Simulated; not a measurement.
# O6Pb2TeMg, revPBE with spin-orbit coupling: a self-consistent calculation at fixed positions

Program: an electronic-structure code (development build), plane waves with its own PAW datasets. The cell is strained, with displaced atoms. It was generated, and needn't be a real material.

## Input

Lengths are in Å, energies in eV and positions fractional. Keys for the starting density, mixing and convergence are left out.

```yaml
crystal:
  lattice:
    - [-0.160154, 3.997051, 4.015189]
    - [4.16418, -0.088401, 3.943437]
    - [4.176887, 3.938005, -0.101108]
  atoms:
    - { symbol: O, position: [0.737142, 0.253932, 0.28419] }
    - { symbol: O, position: [0.293136, 0.730749, 0.257269] }
    - { symbol: O, position: [0.295287, 0.705902, 0.747976] }
    - { symbol: O, position: [0.748651, 0.242066, 0.736969] }
    - { symbol: O, position: [0.242252, 0.236336, 0.755562] }
    - { symbol: O, position: [0.746007, 0.742282, 0.279933] }
    - { symbol: Pb, position: [0.251041, 0.268174, 0.255559] }
    - { symbol: Pb, position: [0.740517, 0.759997, 0.751391] }
    - { symbol: Te, position: [0.507899, 0.489895, 0.49481] }
    - { symbol: Mg, position: [0.997028, 0.989031, 0.017161] }
kpoints:
  mp_grid: { grid: [4, 4, 4], shift: [0.0, 0.5, 0.0] }
magnetization:
  noncollinear: true
  spin_orbit: true
scf:
  occupations: { method: fermi_dirac }
hamiltonian:
  pseudopotentials: { kind: paw_fr }
  xc: revpbe
basis:
  ecutwfc: 420
```

## Result

- Free energy: -36236.6405 eV per cell, -3623.6640 eV per atom (its zero depends on the PAW datasets)
- Energy extrapolated to zero smearing: -36236.6405 eV per cell
- Valence electrons: 90
- k-points at the start of the run: 32
- Spin: spinor wavefunctions, with every site's spin moment under 0.01 μB

Electrons near each atom are the smooth valence density's integral over a sphere (radii in Å: O 0.95, Pb 1.40, Te 1.40, Mg 1.40). The spheres may overlap, only waves up to 11 Å⁻¹ are summed, and the values aren't ionic charges.

| Atom | Electrons |
|---|---|
| O 1 | 5.72 |
| O 2 | 5.79 |
| O 3 | 5.65 |
| O 4 | 5.71 |
| O 5 | 5.65 |
| O 6 | 5.71 |
| Pb 7 | 11.75 |
| Pb 8 | 11.75 |
| Te 9 | 15.25 |
| Mg 10 | 9.37 |

Long-wave Fourier components of the smooth valence density, as its integral over the cell times exp(-iG·r), in electrons:

| h k l | d, Å | Re | Im |
|---|---|---|---|
| 1 0 0 | 4.833 | -7.98 | 1.17 |
| 0 0 1 | 4.746 | -6.94 | -0.99 |
| 0 1 0 | 4.728 | -6.21 | -0.42 |
| 1 1 1 | 4.594 | -3.84 | -0.69 |
| 0 1 1 | 4.246 | 10.9 | 3.30 |
| 1 1 0 | 4.027 | 10.5 | 0.70 |
| 1 0 1 | 4.010 | 10.5 | -2.65 |
| 1 0 -1 | 2.985 | 22.1 | -1.82 |
| 1 -1 0 | 2.969 | 22.7 | 3.85 |
| 1 1 2 | 2.864 | 21.2 | -1.11 |
| 1 2 1 | 2.862 | 21.0 | -1.53 |
| 0 1 -1 | 2.853 | 20.8 | 0.37 |
| 2 1 1 | 2.830 | 21.1 | -1.31 |
| 1 -1 -1 | 2.589 | 0.54 | 1.24 |

This state isn't known to be the ground state.
